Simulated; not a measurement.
# B2La2O2Ni2, PBE: a self-consistent calculation at fixed positions

Program: an electronic-structure code (development build), plane waves with its own PAW datasets. The cell is a known structure type with other elements put in, then strained and with its atoms displaced. It was generated, and needn't be a real material.

## Input

Lengths are in Å, energies in eV and positions fractional. Keys for the starting density, mixing and convergence are left out.

```yaml
crystal:
  lattice:
    - [3.740956, -0.018582, -0.04495]
    - [-0.018582, 3.812197, 0.006419]
    - [-0.092069, 0.013147, 7.679601]
  atoms:
    - { symbol: B, position: [0.774587, 0.765681, 0.446992] }
    - { symbol: B, position: [0.251831, 0.241677, 0.561355] }
    - { symbol: La, position: [0.248446, 0.260554, 0.175997] }
    - { symbol: La, position: [0.74386, 0.737076, 0.830196] }
    - { symbol: O, position: [0.748899, 0.766639, 0.172964] }
    - { symbol: O, position: [0.273427, 0.270917, 0.827927] }
    - { symbol: Ni, position: [0.746449, 0.23766, 0.510316] }
    - { symbol: Ni, position: [0.253794, 0.766896, 0.50489] }
kpoints:
  mp_grid: { grid: [5, 5, 3], shift: [0.5, 0.0, 0.5] }
magnetization:
  spin_polarized: false
scf:
  occupations: { method: gaussian, width: 0.0776 }
  lower_state_search: "off"
hamiltonian:
  pseudopotentials: { kind: paw }
  xc: pbe
basis:
  ecutwfc: 420
```

## Result

- Free energy: -25630.7569 eV per cell, -3203.8446 eV per atom (its zero depends on the PAW datasets)
- Energy extrapolated to zero smearing: -25630.7502 eV per cell
- Valence electrons: 76
- k-points at the start of the run: 38
- Spin: not polarised

Electrons near each atom are the smooth valence density's integral over a sphere (radii in Å: B 1.15, La 1.40, O 0.95, Ni 1.38). The spheres may overlap, only waves up to 11 Å⁻¹ are summed, and the values aren't ionic charges.

| Atom | Electrons |
|---|---|
| B 1 | 3.14 |
| B 2 | 3.17 |
| La 3 | 8.25 |
| La 4 | 8.27 |
| O 5 | 5.57 |
| O 6 | 5.58 |
| Ni 7 | 18.61 |
| Ni 8 | 18.63 |

Long-wave Fourier components of the smooth valence density, as its integral over the cell times exp(-iG·r), in electrons:

| h k l | d, Å | Re | Im |
|---|---|---|---|
| 0 0 1 | 7.678 | -25.4 | 1.59 |
| 0 0 2 | 3.839 | 20.6 | -2.74 |
| 0 1 0 | 3.812 | 2.08 | -0.02 |
| 1 0 0 | 3.740 | -1.37 | 0.04 |
| 0 1 1 | 3.419 | -1.94 | -0.81 |
| 0 1 -1 | 3.410 | -4.69 | 1.11 |
| 1 0 -1 | 3.394 | -0.40 | 1.11 |
| 1 0 1 | 3.331 | 0.55 | -0.72 |
| 1 0 -2 | 2.712 | -0.96 | 0.58 |
| 0 1 2 | 2.709 | 2.01 | -0.80 |
| 0 1 -2 | 2.701 | 3.66 | 1.35 |
| 1 -1 0 | 2.683 | -8.64 | 0.00 |
| 1 1 0 | 2.657 | 8.84 | 1.21 |
| 1 0 2 | 2.647 | 1.04 | -0.33 |

This state isn't known to be the ground state.
